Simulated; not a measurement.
# PW, a composed functional: a self-consistent calculation at fixed positions

Program: an electronic-structure code (development build), plane waves with its own PAW datasets. The cell is a known structure type with other elements put in, at an estimated volume. It was generated, and needn't be a real material.

## Input

Lengths are in Å, energies in eV and positions fractional. Keys for the starting density, mixing and convergence are left out.

```yaml
crystal:
  lattice:
    - [0.0, 2.61534734, 2.61534734]
    - [2.61534734, 0.0, 2.61534734]
    - [2.61534734, 2.61534734, 0.0]
  atoms:
    - { symbol: P, position: [0.0, 0.0, 0.0], spin: 0.0 }
    - { symbol: W, position: [0.5, 0.5, 0.5], spin: 1.0 }
kpoints:
  mp_grid: { grid: [6, 6, 6], shift: [0, 0, 0] }
magnetization:
  spin_polarized: true
scf:
  occupations: { method: cold, width: 0.0688 }
hamiltonian:
  pseudopotentials: { kind: paw }
  xc: { preset: r2scan0, exx: 0.154 }
basis:
  ecutwfc: 500
```

## Result

- Free energy: -11152.2089 eV per cell, -5576.1045 eV per atom (its zero depends on the PAW datasets)
- Energy extrapolated to zero smearing: -11152.2089 eV per cell
- Valence electrons: 19
- k-points at the start of the run: 16
- Spin: collinear
- Total spin moment of the cell: about 2.4 μB

Electrons near each atom are the smooth valence density's integral over a sphere (radii in Å: P 1.39, W 1.40). The spheres may overlap, only waves up to 11 Å⁻¹ are summed, and the values aren't ionic charges. The spin moments are the program's own, from other spheres that don't overlap.

| Atom | Electrons | Spin moment, μB |
|---|---|---|
| P 1 | 4.81 | -0.07 |
| W 2 | 12.26 | 1.80 |

Long-wave Fourier components of the smooth valence density, as its integral over the cell times exp(-iG·r), in electrons:

| h k l | d, Å | Re | Im |
|---|---|---|---|
| 0 1 0 | 3.020 | -5.57 | 0.00 |
| 1 0 0 | 3.020 | -5.58 | 0.00 |
| 1 1 1 | 3.020 | -5.58 | 0.00 |
| 0 0 1 | 3.020 | -5.57 | 0.00 |
| 0 1 1 | 2.615 | 7.36 | 0.00 |
| 1 0 1 | 2.615 | 7.35 | 0.00 |
| 1 1 0 | 2.615 | 7.35 | 0.00 |
| 1 2 1 | 1.849 | 3.44 | 0.00 |
| 1 -1 0 | 1.849 | 3.44 | 0.00 |
| 2 1 1 | 1.849 | 3.46 | 0.00 |
| 0 1 -1 | 1.849 | 3.42 | 0.00 |
| 1 0 -1 | 1.849 | 3.44 | 0.00 |
| 1 1 2 | 1.849 | 3.44 | 0.00 |
| 0 2 1 | 1.577 | -2.36 | 0.00 |

This state isn't known to be the ground state.
